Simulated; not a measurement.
# Li2O7P2Ni2, a composed functional: a self-consistent calculation at fixed positions

Program: an electronic-structure code (development build), plane waves with its own PAW datasets. The cell is a crystal's, with a point defect. It was generated, and needn't be a real material.

## Input

Lengths are in Å, energies in eV and positions fractional. Keys for the starting density, mixing and convergence are left out.

```yaml
crystal:
  lattice:
    - [2.623818, 4.111872, 0.07574]
    - [2.635189, -4.119368, -0.016496]
    - [-0.067715, -0.069502, -6.094071]
  atoms:
    - { symbol: Li, position: [0.645631, 0.331503, 0.729689] }
    - { symbol: Li, position: [0.354005, 0.656345, 0.239243] }
    - { symbol: O, position: [0.235417, 0.726113, 0.951285] }
    - { symbol: O, position: [0.792564, 0.282309, 0.456707] }
    - { symbol: O, position: [0.766876, 0.23723, 0.063105] }
    - { symbol: O, position: [0.222647, 0.716605, 0.486661] }
    - { symbol: P, position: [0.361392, 0.635409, 0.767029] }
    - { symbol: P, position: [0.632783, 0.347659, 0.234] }
    - { symbol: O, position: [0.305141, 0.202475, 0.254221] }
    - { symbol: O, position: [0.72379, 0.691057, 0.237045] }
    - { symbol: O, position: [0.217524, 0.300514, 0.748756] }
    - { symbol: Ni, position: [0.029716, 0.999225, 0.010952] }
    - { symbol: Ni, position: [0.01624, 0.036039, 0.51311] }
kpoints:
  mp_grid: { grid: [4, 4, 3], shift: [0.0, 0.0, 0.5] }
magnetization:
  spin_polarized: false
scf:
  occupations: { method: fermi_dirac, width: 0.0233 }
  lower_state_search: "off"
hamiltonian:
  pseudopotentials: { kind: paw }
  xc: { exchange: { rpbe: 0.23, pbe: 0.77 }, correlation: pbesol }
basis:
  ecutwfc: 420
```

## Result

- Free energy: -17603.1804 eV per cell, -1354.0908 eV per atom (its zero depends on the PAW datasets)
- Energy extrapolated to zero smearing: -17603.1726 eV per cell
- Valence electrons: 94
- k-points at the start of the run: 26
- Spin: not polarised

Electrons near each atom are the smooth valence density's integral over a sphere (radii in Å: Li 1.40, O 0.95, P 1.39, Ni 1.38). The spheres may overlap, only waves up to 11 Å⁻¹ are summed, and the values aren't ionic charges.

| Atom | Electrons |
|---|---|
| Li 1 | 3.23 |
| Li 2 | 4.68 |
| O 3 | 5.99 |
| O 4 | 5.83 |
| O 5 | 5.98 |
| O 6 | 5.59 |
| P 7 | 7.95 |
| P 8 | 10.19 |
| O 9 | 6.04 |
| O 10 | 5.91 |
| O 11 | 5.99 |
| Ni 12 | 17.62 |
| Ni 13 | 17.65 |

Long-wave Fourier components of the smooth valence density, as its integral over the cell times exp(-iG·r), in electrons:

| h k l | d, Å | Re | Im |
|---|---|---|---|
| 0 0 1 | 6.092 | 0.35 | -7.88 |
| 0 1 0 | 4.437 | 20.2 | -8.68 |
| 1 0 0 | 4.425 | 25.8 | -9.45 |
| 1 -1 0 | 4.115 | 20.5 | -0.55 |
| 1 0 -1 | 3.634 | -10.8 | -4.11 |
| 0 1 -1 | 3.598 | 1.14 | 5.22 |
| 0 1 1 | 3.575 | 2.13 | 3.08 |
| 1 0 1 | 3.528 | 7.46 | 2.32 |
| 1 -1 -1 | 3.446 | 7.18 | -1.54 |
| 1 -1 1 | 3.374 | -5.77 | -5.44 |
| 0 0 2 | 3.046 | 21.8 | -2.90 |
| 1 1 0 | 2.629 | 33.8 | -7.10 |
| 1 0 -2 | 2.546 | 26.5 | 2.01 |
| 0 1 -2 | 2.519 | 30.9 | 6.25 |

This state isn't known to be the ground state.
